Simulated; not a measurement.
# As4Cu2Ce2, PBE: a self-consistent calculation at fixed positions

Program: an electronic-structure code (development build), plane waves with its own PAW datasets. The cell is a known structure type with other elements put in, then strained and with its atoms displaced. It was generated, and needn't be a real material.

## Input

Lengths are in Å, energies in eV and positions fractional. Keys for the starting density, mixing and convergence are left out.

```yaml
crystal:
  lattice:
    - [3.922059, 0.132951, 0.130349]
    - [0.132951, 3.875077, 0.032483]
    - [0.330748, 0.082422, 10.162474]
  atoms:
    - { symbol: As, position: [0.22059, 0.263321, 0.639411] }
    - { symbol: As, position: [0.811336, 0.855032, 0.350991] }
    - { symbol: Cu, position: [0.652068, 0.271817, 0.515852] }
    - { symbol: Cu, position: [0.228081, 0.758384, 0.505096] }
    - { symbol: Ce, position: [0.259844, 0.291652, 0.231714] }
    - { symbol: Ce, position: [0.699274, 0.761378, 0.746914] }
    - { symbol: As, position: [0.7845, 0.275712, 0.007118] }
    - { symbol: As, position: [0.251653, 0.802341, 0.000209] }
kpoints:
  mp_grid: { grid: [5, 5, 2], shift: [0.5, 0.5, 0.5] }
magnetization:
  spin_polarized: false
scf:
  occupations: { method: fermi_dirac }
  lower_state_search: "off"
hamiltonian:
  pseudopotentials: { kind: paw }
  xc: pbe
basis:
  ecutwfc: 420
```

## Result

- Free energy: -45830.9627 eV per cell, -5728.8703 eV per atom (its zero depends on the PAW datasets)
- Energy extrapolated to zero smearing: -45830.7645 eV per cell
- Valence electrons: 122
- k-points at the start of the run: 25
- Spin: not polarised

Electrons near each atom are the smooth valence density's integral over a sphere (radii in Å: As 1.40, Cu 1.40, Ce 1.40). The spheres may overlap, only waves up to 11 Å⁻¹ are summed, and the values aren't ionic charges.

| Atom | Electrons |
|---|---|
| As 1 | 14.76 |
| As 2 | 14.35 |
| Cu 3 | 19.13 |
| Cu 4 | 18.91 |
| Ce 5 | 9.42 |
| Ce 6 | 9.41 |
| As 7 | 14.08 |
| As 8 | 14.09 |

Long-wave Fourier components of the smooth valence density, as its integral over the cell times exp(-iG·r), in electrons:

| h k l | d, Å | Re | Im |
|---|---|---|---|
| 0 0 1 | 10.145 | -24.8 | 1.29 |
| 0 0 2 | 5.073 | 36.9 | -8.28 |
| 1 0 0 | 3.909 | -0.62 | -4.07 |
| 0 1 0 | 3.868 | 5.47 | -2.56 |
| 1 0 1 | 3.730 | 10.1 | -1.80 |
| 0 1 1 | 3.630 | 4.01 | -4.00 |
| 0 1 -1 | 3.599 | -5.19 | 4.91 |
| 1 0 -1 | 3.571 | 0.23 | 6.86 |
| 0 0 3 | 3.382 | 9.85 | 5.99 |
| 1 0 2 | 3.198 | -22.0 | -0.64 |
| 0 1 2 | 3.095 | -22.0 | 6.82 |
| 0 1 -2 | 3.057 | 20.9 | -8.38 |
| 1 0 -2 | 3.003 | 13.2 | -7.22 |
| 1 1 0 | 2.847 | 22.5 | 8.69 |

This state isn't known to be the ground state.
